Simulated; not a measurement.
# Nb2, PBE with spin-orbit coupling: a self-consistent calculation at fixed positions

Program: an electronic-structure code (development build), plane waves with its own PAW datasets. The cell is a known structure type with other elements put in, at an estimated volume. It was generated, and needn't be a real material.

## Input

Lengths are in Å, energies in eV and positions fractional. Keys for the starting density, mixing and convergence are left out.

```yaml
crystal:
  lattice:
    - [0.0, 3.277976, 0.0]
    - [1.638988, -1.638988, 1.638988]
    - [-3.277976, 0.0, 3.277976]
  atoms:
    - { symbol: Nb, position: [0.0, 0.0, 0.0], spin: 1, spin_axis: [-0.70711, 0.0, 0.70711] }
    - { symbol: Nb, position: [0.5, 0.0, 0.5], spin: 1, spin_axis: [-0.70711, 0.0, 0.70711] }
kpoints:
  mp_grid: { grid: [7, 8, 4], shift: [0.0, 0.0, 0.0] }
magnetization:
  noncollinear: true
  spin_orbit: true
scf:
  occupations: { method: fermi_dirac }
hamiltonian:
  pseudopotentials: { kind: paw_fr }
  xc: pbe
basis:
  ecutwfc: 420
```

## Result

- Free energy: -9106.6062 eV per cell, -4553.3031 eV per atom (its zero depends on the PAW datasets)
- Energy extrapolated to zero smearing: -9106.5636 eV per cell
- Valence electrons: 26
- k-points at the start of the run: 87
- Spin: spinor wavefunctions, with every site's spin moment under 0.01 μB

Electrons near each atom are the smooth valence density's integral over a sphere (radii in Å: Nb 1.40). The spheres may overlap, only waves up to 11 Å⁻¹ are summed, and the values aren't ionic charges.

| Atom | Electrons |
|---|---|
| Nb 1 | 11.56 |
| Nb 2 | 11.56 |

Long-wave Fourier components of the smooth valence density, as its integral over the cell times exp(-iG·r), in electrons:

| h k l | d, Å | Re | Im |
|---|---|---|---|
| 0 0 2 | 2.318 | 9.57 | 0.00 |
| 0 1 0 | 2.318 | 9.57 | 0.00 |
| 1 0 1 | 2.318 | 9.58 | 0.00 |
| 1 0 -1 | 2.318 | 9.58 | 0.00 |
| 1 -1 1 | 2.318 | 9.57 | 0.00 |
| 1 -1 -1 | 2.318 | 9.57 | 0.00 |
| 0 1 2 | 1.639 | 4.69 | 0.00 |
| 0 1 -2 | 1.639 | 4.69 | 0.00 |
| 2 -1 0 | 1.639 | 4.68 | 0.00 |
| 1 0 -3 | 1.338 | 2.33 | 0.00 |
| 1 1 1 | 1.338 | 2.33 | 0.00 |
| 1 1 -1 | 1.338 | 2.33 | 0.00 |
| 1 -2 1 | 1.338 | 2.33 | 0.00 |
| 1 -2 -1 | 1.338 | 2.33 | 0.00 |

This state isn't known to be the ground state.
